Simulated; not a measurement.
# Sr2Zn4, r2SCAN: a self-consistent calculation at fixed positions

Program: an electronic-structure code (development build), plane waves with its own PAW datasets. The cell is strained, with displaced atoms. It was generated, and needn't be a real material.

## Input

Lengths are in Å, energies in eV and positions fractional. Keys for the starting density, mixing and convergence are left out.

```yaml
crystal:
  lattice:
    - [-2.396782, 3.970891, 3.969161]
    - [4.851364, 0.00764, 0.027708]
    - [2.409244, 3.875535, -3.866495]
  atoms:
    - { symbol: Sr, position: [0.295921, 0.03427, 0.209879] }
    - { symbol: Sr, position: [0.696736, 0.954111, 0.805475] }
    - { symbol: Zn, position: [0.291116, 0.332634, 0.61171] }
    - { symbol: Zn, position: [0.899855, 0.318871, 0.232805] }
    - { symbol: Zn, position: [0.729093, 0.663514, 0.407712] }
    - { symbol: Zn, position: [0.098037, 0.660398, 0.774805] }
kpoints:
  mp_grid: { grid: [3, 4, 4], shift: [0.0, 0.0, 0.5] }
magnetization:
  spin_polarized: false
scf:
  occupations: { method: fermi_dirac, width: 0.0222 }
  lower_state_search: "off"
hamiltonian:
  pseudopotentials: { kind: paw }
  xc: r2scan
basis:
  ecutwfc: 500
```

## Result

- Free energy: -20414.2953 eV per cell, -3402.3826 eV per atom (its zero depends on the PAW datasets)
- Energy extrapolated to zero smearing: -20414.2923 eV per cell
- Valence electrons: 68
- k-points at the start of the run: 24
- Spin: not polarised

Electrons near each atom are the smooth valence density's integral over a sphere (radii in Å: Sr 1.40, Zn 1.40). The spheres may overlap, only waves up to 11 Å⁻¹ are summed, and the values aren't ionic charges.

| Atom | Electrons |
|---|---|
| Sr 1 | 8.00 |
| Sr 2 | 8.00 |
| Zn 3 | 11.12 |
| Zn 4 | 11.11 |
| Zn 5 | 11.15 |
| Zn 6 | 11.10 |

Long-wave Fourier components of the smooth valence density, as its integral over the cell times exp(-iG·r), in electrons:

| h k l | d, Å | Re | Im |
|---|---|---|---|
| 1 0 0 | 5.627 | 8.67 | 0.27 |
| 0 0 1 | 5.481 | -9.87 | 0.77 |
| 0 1 0 | 4.149 | -7.22 | -0.28 |
| 0 1 1 | 4.131 | 0.37 | -1.65 |
| 1 -1 0 | 4.120 | 0.08 | -0.36 |
| 1 -1 -1 | 4.107 | -10.1 | 0.95 |
| 1 0 -1 | 3.930 | -7.53 | 0.45 |
| 1 0 1 | 3.922 | 15.4 | -1.71 |
| 1 1 0 | 2.882 | -14.9 | 0.50 |
| 1 1 1 | 2.874 | -21.0 | -1.24 |
| 2 -1 0 | 2.853 | -21.9 | 0.45 |
| 2 -1 -1 | 2.850 | -16.2 | 0.57 |
| 0 1 -1 | 2.838 | 15.8 | 1.42 |
| 1 -1 1 | 2.827 | -18.6 | 2.21 |

This state isn't known to be the ground state.
